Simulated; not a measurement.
# Mn4Ge4Lu4, PBE with spin-orbit coupling: a self-consistent calculation at fixed positions

Program: an electronic-structure code (development build), plane waves with its own PAW datasets. The cell is a known structure type with other elements put in, then strained and with its atoms displaced. It was generated, and needn't be a real material.

## Input

Lengths are in Å, energies in eV and positions fractional. Keys for the starting density, mixing and convergence are left out.

```yaml
crystal:
  lattice:
    - [6.917475, 0.048533, -0.069564]
    - [0.02833, 4.255968, 0.00902]
    - [-0.080746, 0.017937, 8.242097]
  atoms:
    - { symbol: Mn, position: [0.123293, 0.226229, 0.044775] }
    - { symbol: Mn, position: [0.350561, 0.752213, 0.554441] }
    - { symbol: Mn, position: [0.64136, 0.247207, 0.43521] }
    - { symbol: Mn, position: [0.883273, 0.771222, 0.946894] }
    - { symbol: Ge, position: [0.289334, 0.25209, 0.398162] }
    - { symbol: Ge, position: [0.225951, 0.77083, 0.870986] }
    - { symbol: Ge, position: [0.765668, 0.288397, 0.158521] }
    - { symbol: Ge, position: [0.727826, 0.739242, 0.633971] }
    - { symbol: Lu, position: [0.023067, 0.269901, 0.679075] }
    - { symbol: Lu, position: [0.445431, 0.692139, 0.158978] }
    - { symbol: Lu, position: [0.555907, 0.2428, 0.826198] }
    - { symbol: Lu, position: [0.966928, 0.760012, 0.302927] }
kpoints:
  mp_grid: { grid: [3, 4, 3], shift: [0.0, 0.5, 0.5] }
magnetization:
  noncollinear: true
  spin_orbit: true
scf:
  occupations: { method: fermi_dirac }
hamiltonian:
  pseudopotentials: { kind: paw_fr }
  xc: pbe
basis:
  ecutwfc: 420
```

## Result

- Free energy: -91776.1511 eV per cell, -7648.0126 eV per atom (its zero depends on the PAW datasets)
- Energy extrapolated to zero smearing: -91775.8255 eV per cell
- Valence electrons: 216
- k-points at the start of the run: 18
- Spin: spinor wavefunctions, with every site's spin moment under 0.01 μB

Electrons near each atom are the smooth valence density's integral over a sphere (radii in Å: Mn 1.40, Ge 1.40, Lu 1.40). The spheres may overlap, only waves up to 11 Å⁻¹ are summed, and the values aren't ionic charges.

| Atom | Electrons |
|---|---|
| Mn 1 | 14.32 |
| Mn 2 | 14.31 |
| Mn 3 | 14.34 |
| Mn 4 | 14.29 |
| Ge 5 | 13.08 |
| Ge 6 | 13.11 |
| Ge 7 | 13.12 |
| Ge 8 | 13.02 |
| Lu 9 | 22.82 |
| Lu 10 | 22.82 |
| Lu 11 | 22.78 |
| Lu 12 | 22.86 |

Long-wave Fourier components of the smooth valence density, as its integral over the cell times exp(-iG·r), in electrons:

| h k l | d, Å | Re | Im |
|---|---|---|---|
| 0 0 1 | 8.241 | 3.26 | 0.38 |
| 1 0 0 | 6.916 | 3.56 | 1.11 |
| 1 0 -1 | 5.350 | 2.84 | -1.34 |
| 1 0 1 | 5.246 | 1.55 | -0.24 |
| 0 1 0 | 4.256 | -5.83 | -0.93 |
| 0 0 2 | 4.120 | -13.5 | -2.29 |
| 0 1 1 | 3.788 | 21.0 | 11.6 |
| 0 1 -1 | 3.774 | -20.3 | -0.42 |
| 1 1 0 | 3.647 | 15.0 | 1.99 |
| 1 -1 0 | 3.602 | -1.72 | -5.04 |
| 1 0 -2 | 3.571 | -9.91 | -10.4 |
| 1 0 2 | 3.509 | -2.81 | -14.1 |
| 2 0 0 | 3.458 | 19.3 | 2.61 |
| 1 1 -1 | 3.343 | 5.06 | 9.36 |

This state isn't known to be the ground state.
